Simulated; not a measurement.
# O8Ag2La2Ti2, PBE: a self-consistent calculation at fixed positions

Program: an electronic-structure code (development build), plane waves with its own PAW datasets. The cell is disordered. It was generated, and needn't be a real material.

## Input

Lengths are in Å, energies in eV and positions fractional. Keys for the starting density, mixing and convergence are left out.

```yaml
crystal:
  lattice:
    - [5.863592, -0.283011, -0.848374]
    - [0.706994, 5.97406, 0.198886]
    - [-1.093059, -0.492432, 5.477963]
  atoms:
    - { symbol: O, position: [0.311049, 0.902725, 0.406054] }
    - { symbol: O, position: [0.143092, 0.706469, 0.445362] }
    - { symbol: O, position: [0.068371, 0.276015, 0.876221] }
    - { symbol: O, position: [0.300652, 0.098897, 0.942889] }
    - { symbol: Ag, position: [0.784595, 0.783913, 0.259276] }
    - { symbol: Ag, position: [0.544949, 0.425699, 0.20242] }
    - { symbol: La, position: [0.546959, 0.63088, 0.734458] }
    - { symbol: La, position: [0.68377, 0.11748, 0.612845] }
    - { symbol: Ti, position: [0.108534, 0.621074, 0.038449] }
    - { symbol: Ti, position: [0.153325, 0.251771, 0.336194] }
    - { symbol: O, position: [0.814694, 0.345507, 0.02979] }
    - { symbol: O, position: [0.778336, 0.134105, 0.197289] }
    - { symbol: O, position: [0.919771, 0.947825, 0.011943] }
    - { symbol: O, position: [0.198977, 0.903043, 0.696429] }
kpoints:
  mp_grid: { grid: [3, 3, 4], shift: [0.0, 0.0, 0.5] }
magnetization:
  spin_polarized: false
scf:
  occupations: { method: fermi_dirac }
  lower_state_search: "off"
hamiltonian:
  pseudopotentials: { kind: paw }
  xc: pbe
basis:
  ecutwfc: 420
```

## Result

- Free energy: -37203.1510 eV per cell, -2657.3679 eV per atom (its zero depends on the PAW datasets)
- Energy extrapolated to zero smearing: -37202.9918 eV per cell
- Valence electrons: 132
- k-points at the start of the run: 18
- Spin: not polarised

Electrons near each atom are the smooth valence density's integral over a sphere (radii in Å: O 0.95, Ag 1.40, La 1.40, Ti 1.40). The spheres may overlap, only waves up to 11 Å⁻¹ are summed, and the values aren't ionic charges.

| Atom | Electrons |
|---|---|
| O 1 | 5.58 |
| O 2 | 5.61 |
| O 3 | 5.53 |
| O 4 | 5.42 |
| Ag 5 | 18.43 |
| Ag 6 | 18.39 |
| La 7 | 8.36 |
| La 8 | 8.36 |
| Ti 9 | 10.80 |
| Ti 10 | 10.64 |
| O 11 | 5.63 |
| O 12 | 5.62 |
| O 13 | 5.58 |
| O 14 | 5.47 |

Long-wave Fourier components of the smooth valence density, as its integral over the cell times exp(-iG·r), in electrons:

| h k l | d, Å | Re | Im |
|---|---|---|---|
| 0 1 0 | 5.996 | -1.55 | 2.37 |
| 1 0 0 | 5.598 | 4.59 | 6.85 |
| 0 0 1 | 5.287 | 12.0 | -31.1 |
| 1 0 -1 | 4.676 | -5.89 | 6.74 |
| 1 1 0 | 4.178 | 9.18 | 4.35 |
| 0 1 -1 | 4.090 | -11.6 | -17.7 |
| 1 -1 0 | 4.011 | 13.5 | -5.92 |
| 1 1 -1 | 3.854 | -12.7 | -0.25 |
| 0 1 1 | 3.852 | -8.73 | 2.13 |
| 1 -1 -1 | 3.540 | 8.49 | 17.0 |
| 1 0 1 | 3.340 | 22.3 | 7.46 |
| 0 2 0 | 2.998 | -12.6 | 5.94 |
| 1 -1 1 | 2.935 | -1.20 | -18.4 |
| 1 1 1 | 2.901 | 15.2 | 5.53 |

This state isn't known to be the ground state.
